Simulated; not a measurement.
# FeCoO3, r2SCAN +U: a self-consistent calculation at fixed positions

Program: an electronic-structure code (development build), plane waves with its own PAW datasets. The cell is a known structure type with other elements put in, at an estimated volume. It was generated, and needn't be a real material.

## Input

Lengths are in Å, energies in eV and positions fractional. Keys for the starting density, mixing and convergence are left out.

```yaml
crystal:
  lattice:
    - [3.39045588, 0.0, 0.0]
    - [0.0, 3.39045588, 0.0]
    - [0.0, 0.0, 3.5473068]
  atoms:
    - { symbol: Fe, position: [0.0, 0.0, 0.0] }
    - { symbol: Co, position: [0.5, 0.5, 0.5325] }
    - { symbol: O, position: [0.5, 0.5, 0.096] }
    - { symbol: O, position: [0.5, 0.0, 0.596] }
    - { symbol: O, position: [0.0, 0.5, 0.596] }
kpoints:
  mp_grid: { grid: [5, 5, 5], shift: [0.0, 0.0, 0.0] }
magnetization:
  spin_polarized: false
scf:
  occupations: { method: fermi_dirac }
  lower_state_search: "off"
hamiltonian:
  pseudopotentials: { kind: paw }
  xc: r2scan
  hubbard:
    projectors: all-electron-ortho-atomic
    sites: [{ species: Fe, l: d, u_eff: 1.77 }]
basis:
  ecutwfc: 500
```

## Result

- Free energy: -11313.0171 eV per cell, -2262.6034 eV per atom (its zero depends on the PAW datasets)
- Energy extrapolated to zero smearing: -11312.9416 eV per cell
- Valence electrons: 51
- k-points at the start of the run: 18
- Spin: not polarised

Electrons near each atom are the smooth valence density's integral over a sphere (radii in Å: Fe 1.40, Co 1.39, O 0.95). The spheres may overlap, only waves up to 11 Å⁻¹ are summed, and the values aren't ionic charges.

| Atom | Electrons |
|---|---|
| Fe 1 | 15.14 |
| Co 2 | 20.83 |
| O 3 | 5.92 |
| O 4 | 5.91 |
| O 5 | 5.91 |

Eigenvalues of the Hubbard occupation matrices (for one spin):

- Fe 1 3d: 0.37 0.37 0.56 0.97 0.98

Long-wave Fourier components of the smooth valence density, as its integral over the cell times exp(-iG·r), in electrons:

| h k l | d, Å | Re | Im |
|---|---|---|---|
| 0 0 1 | 3.547 | -4.79 | 5.54 |
| 0 1 0 | 3.390 | -5.83 | 0.00 |
| 1 0 0 | 3.390 | -5.83 | 0.00 |
| 0 1 1 | 2.451 | 17.7 | 0.02 |
| 0 1 -1 | 2.451 | 17.7 | -0.02 |
| 1 0 1 | 2.451 | 17.7 | 0.02 |
| 1 0 -1 | 2.451 | 17.7 | -0.02 |
| 1 1 0 | 2.397 | 16.9 | 0.00 |
| 1 -1 0 | 2.397 | 16.9 | 0.00 |
| 1 1 1 | 1.986 | 6.51 | -3.23 |
| 1 1 -1 | 1.986 | 6.51 | 3.23 |
| 1 -1 1 | 1.986 | 6.51 | -3.23 |
| 1 -1 -1 | 1.986 | 6.51 | 3.23 |
| 0 0 2 | 1.774 | 18.2 | -10.5 |

A later search on this cell and these settings reached a state 91 meV per atom lower, so the state above isn't the ground state.
